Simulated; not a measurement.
# YO6Ba2Nb, a composed functional: a self-consistent calculation at fixed positions

Program: an electronic-structure code (development build), plane waves with its own PAW datasets. The cell is strained, with displaced atoms. It was generated, and needn't be a real material. It carries a charge of +1 e.

## Input

Lengths are in Å, energies in eV and positions fractional. Keys for the starting density, mixing and convergence are left out.

```yaml
crystal:
  lattice:
    - [0.088126, 4.324728, 4.336607]
    - [4.30064, -0.028266, 4.453]
    - [4.262192, 4.402673, 0.010181]
  atoms:
    - { symbol: "Y", position: [0.010184, 0.996626, 0.004736] }
    - { symbol: O, position: [0.741161, 0.245965, 0.277005] }
    - { symbol: O, position: [0.249725, 0.729393, 0.267764] }
    - { symbol: O, position: [0.27511, 0.73114, 0.730253] }
    - { symbol: O, position: [0.716619, 0.282651, 0.720983] }
    - { symbol: O, position: [0.269094, 0.268394, 0.717539] }
    - { symbol: O, position: [0.734384, 0.734696, 0.262787] }
    - { symbol: Ba, position: [0.253294, 0.230971, 0.251315] }
    - { symbol: Ba, position: [0.754466, 0.742403, 0.754666] }
    - { symbol: Nb, position: [0.507629, 0.495151, 0.501022] }
kpoints:
  mp_grid: { grid: [2, 2, 2], shift: [0, 0, 0] }
magnetization:
  spin_polarized: false
scf:
  occupations: { method: cold, width: 0.0599 }
hamiltonian:
  pseudopotentials: { kind: paw }
  xc:
    exchange: hjs_pbesol
    correlation: pbesol
    exx: { coeff: 0.164, omega: 0.263 }
total_charge: 1
basis:
  ecutwfc: 420
```

## Result

The hybrid ran on the mesh above. Its free energy and density were then corrected to a 4×4×4 mesh, by adding the change that a PBEsol run showed between the two meshes.

- Free energy: -23471.0063 eV per cell, -2347.1006 eV per atom (its zero depends on the PAW datasets)
- Valence electrons: 79
- k-points at the start of the run: 8
- Spin: not polarised

Electrons near each atom are the smooth valence density's integral over a sphere (radii in Å: Y 1.40, O 0.95, Ba 1.40, Nb 1.40). The spheres may overlap, only waves up to 11 Å⁻¹ are summed, and the values aren't ionic charges.

| Atom | Electrons |
|---|---|
| Y 1 | 8.92 |
| O 2 | 5.65 |
| O 3 | 5.60 |
| O 4 | 5.64 |
| O 5 | 5.68 |
| O 6 | 5.61 |
| O 7 | 5.61 |
| Ba 8 | 7.27 |
| Ba 9 | 7.27 |
| Nb 10 | 11.85 |

Long-wave Fourier components of the smooth valence density, as the integral over the cell of the density times exp(-iG·r), in electrons:

| h k l | d, Å | Re | Im |
|---|---|---|---|
| 0 1 0 | 5.072 | -4.84 | -0.01 |
| 1 1 1 | 5.032 | -5.10 | -0.53 |
| 0 0 1 | 5.012 | -6.45 | -0.33 |
| 1 0 0 | 4.895 | -5.20 | -0.12 |
| 1 1 0 | 4.387 | 15.8 | 0.03 |
| 1 0 1 | 4.377 | 15.9 | -2.42 |
| 0 1 1 | 4.236 | 15.7 | -0.56 |
| 0 1 -1 | 3.137 | 11.1 | 3.51 |
| 1 2 1 | 3.093 | 10.3 | 0.33 |
| 1 1 2 | 3.062 | 10.4 | -0.71 |
| 2 1 1 | 3.061 | 10.4 | -3.78 |
| 1 -1 0 | 3.026 | 10.3 | -1.91 |
| 1 0 -1 | 3.003 | 10.2 | 1.04 |
| 1 2 0 | 2.674 | -0.72 | -0.36 |

This state isn't known to be the ground state.
